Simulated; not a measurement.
# CoHfF6, PBEsol with spin-orbit coupling: a self-consistent calculation at fixed positions

Program: an electronic-structure code (development build), plane waves with its own PAW datasets. The cell is a known structure type with other elements put in, then strained and with its atoms displaced. It was generated, and needn't be a real material.

## Input

Lengths are in Å, energies in eV and positions fractional. Keys for the starting density, mixing and convergence are left out.

```yaml
crystal:
  lattice:
    - [5.526504, 0.038813, -0.034983]
    - [-2.729639, 4.701478, 0.072337]
    - [-2.781877, 1.60822, 4.7311]
  atoms:
    - { symbol: Co, position: [0.046628, 0.966204, 0.059947], spin: 3, spin_axis: [-0.48642, 0.2812, 0.82724] }
    - { symbol: Hf, position: [0.541172, 0.537881, 0.489358] }
    - { symbol: F, position: [0.117984, 0.229784, 0.255804] }
    - { symbol: F, position: [0.729828, 0.60563, 0.277849] }
    - { symbol: F, position: [0.364812, 0.853892, 0.213644] }
    - { symbol: F, position: [0.822772, 0.714556, 0.74634] }
    - { symbol: F, position: [0.236466, 0.305135, 0.786997] }
    - { symbol: F, position: [0.668185, 0.134585, 0.741823] }
kpoints:
  mp_grid: { grid: [4, 4, 4], shift: [0.0, 0.0, 0.5] }
magnetization:
  noncollinear: true
  spin_orbit: true
scf:
  occupations: { method: fermi_dirac }
hamiltonian:
  pseudopotentials: { kind: paw_fr }
  xc: pbesol
basis:
  ecutwfc: 420
```

## Result

- Free energy: -25516.3914 eV per cell, -3189.5489 eV per atom (its zero depends on the PAW datasets)
- Energy extrapolated to zero smearing: -25516.3479 eV per cell
- Valence electrons: 85
- k-points at the start of the run: 64
- Spin: spinor wavefunctions
- Total spin moment of the cell: about (-2.9, 0.6, -0.2) μB

Electrons near each atom are the smooth valence density's integral over a sphere (radii in Å: Co 1.39, Hf 1.40, F 0.96). The spheres may overlap, only waves up to 11 Å⁻¹ are summed, and the values aren't ionic charges. The spin moments are the program's own, under a smooth weight round each atom that overlaps its neighbours', so an atom can show some of a neighbour's spin and they needn't add up to the total.

| Atom | Electrons | Spin moment (x, y, z), μB |
|---|---|---|
| Co 1 | 16.61 | -2.51, 0.48, -0.14 |
| Hf 2 | 25.00 | -0.02, 0.00, 0.00 |
| F 3 | 6.67 | -0.14, 0.03, -0.01 |
| F 4 | 6.86 | -0.07, 0.01, 0.00 |
| F 5 | 6.80 | -0.23, 0.04, -0.01 |
| F 6 | 6.83 | -0.04, 0.01, 0.00 |
| F 7 | 6.68 | -0.19, 0.04, -0.01 |
| F 8 | 6.67 | -0.06, 0.01, 0.00 |

Long-wave Fourier components of the smooth valence density, as the integral over the cell of the density times exp(-iG·r), in electrons:

| h k l | d, Å | Re | Im |
|---|---|---|---|
| 0 0 1 | 4.694 | -6.54 | -6.52 |
| 1 0 0 | 4.543 | -6.60 | 3.27 |
| 1 -1 -1 | 4.523 | -7.69 | 0.21 |
| 0 1 0 | 4.444 | -5.91 | 5.75 |
| 1 0 -1 | 3.964 | 39.4 | -9.34 |
| 0 1 1 | 3.963 | 40.8 | -5.19 |
| 1 -1 0 | 3.891 | 38.9 | -6.88 |
| 1 -1 -2 | 2.857 | 22.1 | -6.10 |
| 1 0 1 | 2.839 | 18.7 | -13.7 |
| 0 1 -1 | 2.791 | 20.9 | 0.31 |
| 2 -1 -1 | 2.763 | 12.1 | -8.06 |
| 1 1 0 | 2.751 | 13.2 | -15.2 |
| 1 -2 -1 | 2.717 | 15.2 | 1.43 |
| 0 1 2 | 2.444 | -2.75 | -6.32 |

This state isn't known to be the ground state.
